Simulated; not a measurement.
# Re2Cl2H2, a composed functional: a self-consistent calculation at fixed positions

Program: an electronic-structure code (development build), plane waves with its own PAW datasets. The cell is a known structure type with other elements put in, then strained and with its atoms displaced. It was generated, and needn't be a real material.

## Input

Lengths are in Å, energies in eV and positions fractional. Keys for the starting density, mixing and convergence are left out.

```yaml
crystal:
  lattice:
    - [3.631803, -0.037324, 0.041376]
    - [-0.037324, 3.633222, 0.008307]
    - [0.070164, 0.014086, 6.137396]
  atoms:
    - { symbol: Re, position: [0.254497, 0.248747, 0.211343], spin: 2.0 }
    - { symbol: Re, position: [0.763439, 0.755374, 0.787868], spin: 2.0 }
    - { symbol: Cl, position: [0.249848, 0.256727, 0.644584], spin: 0.0 }
    - { symbol: Cl, position: [0.751248, 0.751703, 0.352707], spin: 0.0 }
    - { symbol: H, position: [0.751435, 0.24314, 0.996108], spin: 0.0 }
    - { symbol: H, position: [0.250931, 0.742573, 0.007443], spin: 0.0 }
kpoints:
  mp_grid: { grid: [5, 5, 3], shift: [0, 0, 0] }
magnetization:
  spin_polarized: true
scf:
  occupations: { method: fermi_dirac, width: 0.0547 }
hamiltonian:
  pseudopotentials: { kind: paw }
  xc:
    exchange: pbe
    correlation: pbe
    exx: { coeff: 0.214, omega: 0.2 }
basis:
  ecutwfc: 420
```

## Result

- Free energy: -23922.4588 eV per cell, -3987.0765 eV per atom (its zero depends on the PAW datasets)
- Energy extrapolated to zero smearing: -23922.4586 eV per cell
- Valence electrons: 46
- k-points at the start of the run: 38
- Spin: collinear
- Total spin moment of the cell: about 0.0 μB

Electrons near each atom are the smooth valence density's integral over a sphere (radii in Å: Re 1.40, Cl 1.28, H 0.66). The spheres may overlap, only waves up to 11 Å⁻¹ are summed, and the values aren't ionic charges. The spin moments are the program's own, from other spheres that don't overlap.

| Atom | Electrons | Spin moment, μB |
|---|---|---|
| Re 1 | 13.19 | -2.35 |
| Re 2 | 13.18 | 2.36 |
| Cl 3 | 6.35 | 0.11 |
| Cl 4 | 6.35 | -0.12 |
| H 5 | 0.61 | 0.00 |
| H 6 | 0.61 | 0.00 |

Long-wave Fourier components of the smooth valence density, as its integral over the cell times exp(-iG·r), in electrons:

| h k l | d, Å | Re | Im |
|---|---|---|---|
| 0 0 1 | 6.136 | 0.75 | -0.07 |
| 0 1 0 | 3.633 | 0.27 | 0.00 |
| 1 0 0 | 3.631 | 0.58 | -0.03 |
| 1 0 1 | 3.156 | -10.8 | 0.93 |
| 0 1 1 | 3.133 | -10.6 | 0.07 |
| 0 1 -1 | 3.119 | 10.8 | -0.06 |
| 1 0 -1 | 3.094 | 10.8 | -0.91 |
| 0 0 2 | 3.068 | -15.3 | -0.13 |
| 1 -1 0 | 2.595 | 18.2 | -0.41 |
| 1 1 0 | 2.542 | -17.6 | 1.15 |
| 1 -1 1 | 2.401 | -1.01 | -0.15 |
| 1 -1 -1 | 2.379 | -1.01 | -0.12 |
| 1 0 2 | 2.370 | -10.5 | 0.25 |
| 1 1 1 | 2.365 | 0.37 | 0.21 |

This state isn't known to be the ground state.
